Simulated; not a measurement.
# Pd2O6V2, r2SCAN: a self-consistent calculation at fixed positions

Program: an electronic-structure code (development build), plane waves with its own PAW datasets. The cell is a known structure type with other elements put in, at an estimated volume. It was generated, and needn't be a real material.

## Input

Lengths are in Å, energies in eV and positions fractional. Keys for the starting density, mixing and convergence are left out.

```yaml
crystal:
  lattice:
    - [2.47722, 4.290669, 0.0]
    - [-2.47722, 4.290669, 0.0]
    - [0.0, -2.860446, 4.683901]
  atoms:
    - { symbol: Pd, position: [0.14183, 0.14183, 0.42549] }
    - { symbol: Pd, position: [0.85817, 0.85817, 0.57451] }
    - { symbol: O, position: [0.44695, 0.71405, 0.2295] }
    - { symbol: O, position: [0.0685, 0.44695, 0.2295] }
    - { symbol: O, position: [0.71405, 0.0685, 0.2295] }
    - { symbol: O, position: [0.55305, 0.28595, 0.7705] }
    - { symbol: O, position: [0.9315, 0.55305, 0.7705] }
    - { symbol: O, position: [0.28595, 0.9315, 0.7705] }
    - { symbol: V, position: [0.35471, 0.35471, 0.06413] }
    - { symbol: V, position: [0.64529, 0.64529, 0.93587] }
kpoints:
  mp_grid: { grid: [5, 5, 4], shift: [0.5, 0.5, 0.0] }
magnetization:
  spin_polarized: false
scf:
  occupations: { method: fermi_dirac }
  lower_state_search: "off"
hamiltonian:
  pseudopotentials: { kind: paw }
  xc: r2scan
basis:
  ecutwfc: 500
```

## Result

- Free energy: -23217.1881 eV per cell, -2321.7188 eV per atom (its zero depends on the PAW datasets)
- Energy extrapolated to zero smearing: -23217.0919 eV per cell
- Valence electrons: 98
- k-points at the start of the run: 51
- Spin: not polarised

Electrons near each atom are the smooth valence density's integral over a sphere (radii in Å: Pd 1.40, O 0.95, V 1.40). The spheres may overlap, only waves up to 11 Å⁻¹ are summed, and the values aren't ionic charges.

| Atom | Electrons |
|---|---|
| Pd 1 | 17.55 |
| Pd 2 | 17.55 |
| O 3 | 5.80 |
| O 4 | 5.80 |
| O 5 | 5.80 |
| O 6 | 5.80 |
| O 7 | 5.80 |
| O 8 | 5.80 |
| V 9 | 13.87 |
| V 10 | 13.87 |

Long-wave Fourier components of the smooth valence density, as its integral over the cell times exp(-iG·r), in electrons:

| h k l | d, Å | Re | Im |
|---|---|---|---|
| 0 0 1 | 4.684 | -3.09 | 0.00 |
| 0 1 0 | 4.104 | 2.89 | 0.00 |
| 1 0 0 | 4.104 | 2.89 | 0.00 |
| 1 1 -1 | 4.104 | 2.89 | 0.00 |
| 1 1 0 | 3.662 | -12.7 | 0.00 |
| 0 1 -1 | 3.662 | -12.7 | 0.00 |
| 1 0 -1 | 3.662 | -12.7 | 0.00 |
| 0 1 1 | 2.718 | -31.2 | 0.00 |
| 1 0 1 | 2.718 | -31.2 | 0.00 |
| 1 1 -2 | 2.718 | -31.2 | 0.00 |
| 1 2 -1 | 2.477 | 22.5 | 0.00 |
| 1 -1 0 | 2.477 | 22.5 | 0.00 |
| 2 1 -1 | 2.477 | 22.5 | 0.00 |
| 1 1 1 | 2.351 | -1.21 | 0.00 |

This state isn't known to be the ground state.
